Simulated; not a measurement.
# Na2Sb2O6, PBE: a self-consistent calculation at fixed positions

Program: an electronic-structure code (development build), plane waves with its own PAW datasets. The cell is strained, with displaced atoms. It was generated, and needn't be a real material.

## Input

Lengths are in Å, energies in eV and positions fractional. Keys for the starting density, mixing and convergence are left out.

```yaml
crystal:
  lattice:
    - [2.702522, 4.665397, 0.01921]
    - [-2.694029, 4.660494, 0.012275]
    - [0.004117, -3.090415, 5.35536]
  atoms:
    - { symbol: Na, position: [0.648408, 0.656, 0.914287] }
    - { symbol: Na, position: [0.368676, 0.357758, 0.063072] }
    - { symbol: Sb, position: [0.80206, 0.840866, 0.494985] }
    - { symbol: Sb, position: [0.139451, 0.130367, 0.454183] }
    - { symbol: O, position: [0.840523, 0.057296, 0.320122] }
    - { symbol: O, position: [0.464463, 0.795893, 0.298533] }
    - { symbol: O, position: [0.030202, 0.461267, 0.316028] }
    - { symbol: O, position: [0.161191, 0.975429, 0.738511] }
    - { symbol: O, position: [0.58022, 0.160355, 0.722535] }
    - { symbol: O, position: [0.930118, 0.579336, 0.714968] }
kpoints:
  mp_grid: { grid: [4, 4, 4], shift: [0.5, 0.5, 0.0] }
magnetization:
  spin_polarized: false
scf:
  occupations: { method: fermi_dirac }
  lower_state_search: "off"
hamiltonian:
  pseudopotentials: { kind: paw }
  xc: pbe
basis:
  ecutwfc: 420
```

## Result

- Free energy: -19342.8757 eV per cell, -1934.2876 eV per atom (its zero depends on the PAW datasets)
- Energy extrapolated to zero smearing: -19342.8757 eV per cell
- Valence electrons: 84
- k-points at the start of the run: 32
- Spin: not polarised

Electrons near each atom are the smooth valence density's integral over a sphere (radii in Å: Na 1.40, Sb 1.40, O 0.95). The spheres may overlap, only waves up to 11 Å⁻¹ are summed, and the values aren't ionic charges.

| Atom | Electrons |
|---|---|
| Na 1 | 8.40 |
| Na 2 | 8.30 |
| Sb 3 | 14.43 |
| Sb 4 | 14.31 |
| O 5 | 6.06 |
| O 6 | 5.89 |
| O 7 | 5.79 |
| O 8 | 5.62 |
| O 9 | 5.69 |
| O 10 | 5.67 |

Long-wave Fourier components of the smooth valence density, as the integral over the cell of the density times exp(-iG·r), in electrons:

| h k l | d, Å | Re | Im |
|---|---|---|---|
| 0 0 1 | 5.366 | -18.4 | -1.38 |
| 1 0 0 | 4.496 | 7.06 | 5.15 |
| 0 1 0 | 4.484 | 9.32 | 2.44 |
| 1 1 -1 | 4.471 | 6.75 | 3.29 |
| 1 1 0 | 4.047 | -15.0 | -2.69 |
| 0 1 -1 | 4.035 | -16.4 | -1.29 |
| 1 0 -1 | 4.032 | -15.0 | -2.03 |
| 1 0 1 | 3.058 | -22.6 | -4.84 |
| 0 1 1 | 3.050 | -21.7 | -1.54 |
| 1 1 -2 | 3.036 | -22.1 | 3.57 |
| 1 -1 0 | 2.698 | 18.9 | 1.71 |
| 2 1 -1 | 2.696 | 13.3 | 1.95 |
| 1 2 -1 | 2.692 | 18.5 | 1.44 |
| 0 0 2 | 2.683 | 1.46 | 10.8 |

This state isn't known to be the ground state.
